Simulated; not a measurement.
# FeS4, r2SCAN0: a self-consistent calculation at fixed positions

Program: an electronic-structure code (development build), plane waves with its own PAW datasets. The cell is a known structure type with other elements put in, then strained and with its atoms displaced. It was generated, and needn't be a real material.

## Input

Lengths are in Å, energies in eV and positions fractional. Keys for the starting density, mixing and convergence are left out.

```yaml
crystal:
  lattice:
    - [3.218173, 0.008701, -0.015611]
    - [-0.098327, 4.500766, 0.034575]
    - [1.568703, -1.201623, 4.068162]
  atoms:
    - { symbol: Fe, position: [0.487183, 0.996609, 0.005989], spin: 4.0 }
    - { symbol: S, position: [0.652832, 0.660471, 0.515346] }
    - { symbol: S, position: [0.347754, 0.346286, 0.486473] }
    - { symbol: S, position: [0.916104, 0.688736, 0.146968] }
    - { symbol: S, position: [0.072819, 0.315672, 0.856083] }
kpoints:
  mp_grid: { grid: [4, 3, 3], shift: [0, 0, 0] }
magnetization:
  spin_polarized: true
scf:
  occupations: { method: fermi_dirac }
hamiltonian:
  pseudopotentials: { kind: paw }
  xc: r2scan0
basis:
  ecutwfc: 500
```

## Result

The hybrid ran on the mesh above. Its free energy and density were then corrected to a 6×4×5 mesh, by adding the change that an r2SCAN run showed between the two meshes.

- Free energy: -8091.7839 eV per cell, -1618.3568 eV per atom (its zero depends on the PAW datasets)
- Valence electrons: 40
- k-points at the start of the run: 19
- Spin: collinear
- Total spin moment of the cell: about 2.3 μB

Electrons near each atom are the smooth valence density's integral over a sphere (radii in Å: Fe 1.40, S 1.32). The spheres may overlap, only waves up to 11 Å⁻¹ are summed, and the values aren't ionic charges. The spin moments are the program's own, from other spheres that don't overlap.

| Atom | Electrons | Spin moment, μB |
|---|---|---|
| Fe 1 | 16.31 | 2.43 |
| S 2 | 7.26 | 0.00 |
| S 3 | 7.23 | 0.00 |
| S 4 | 7.11 | 0.01 |
| S 5 | 7.03 | 0.01 |

Long-wave Fourier components of the smooth valence density, as its integral over the cell times exp(-iG·r), in electrons:

| h k l | d, Å | Re | Im |
|---|---|---|---|
| 0 1 0 | 4.326 | 6.06 | 0.43 |
| 0 0 1 | 4.085 | 10.3 | -0.50 |
| 0 1 -1 | 3.490 | 10.2 | 0.70 |
| 1 0 0 | 3.015 | -9.99 | -0.76 |
| 1 0 1 | 2.972 | -4.31 | -0.40 |
| 0 1 1 | 2.629 | 14.7 | -0.27 |
| 1 -1 1 | 2.603 | -17.2 | -0.40 |
| 1 1 0 | 2.571 | -14.9 | -1.10 |
| 1 -1 0 | 2.386 | -6.33 | -0.51 |
| 1 1 1 | 2.320 | -8.28 | -0.66 |
| 0 2 -1 | 2.176 | 10.3 | 0.71 |
| 0 2 0 | 2.163 | 6.44 | 0.48 |
| 1 0 -1 | 2.100 | -7.16 | -1.04 |
| 0 1 -2 | 2.082 | 5.62 | 0.86 |

A later search on this cell and these settings reached a state 1.0 meV per atom lower, so the state above isn't the ground state. A hybrid can settle in a wrong state on a partly filled d or f shell, so these values are doubtful.
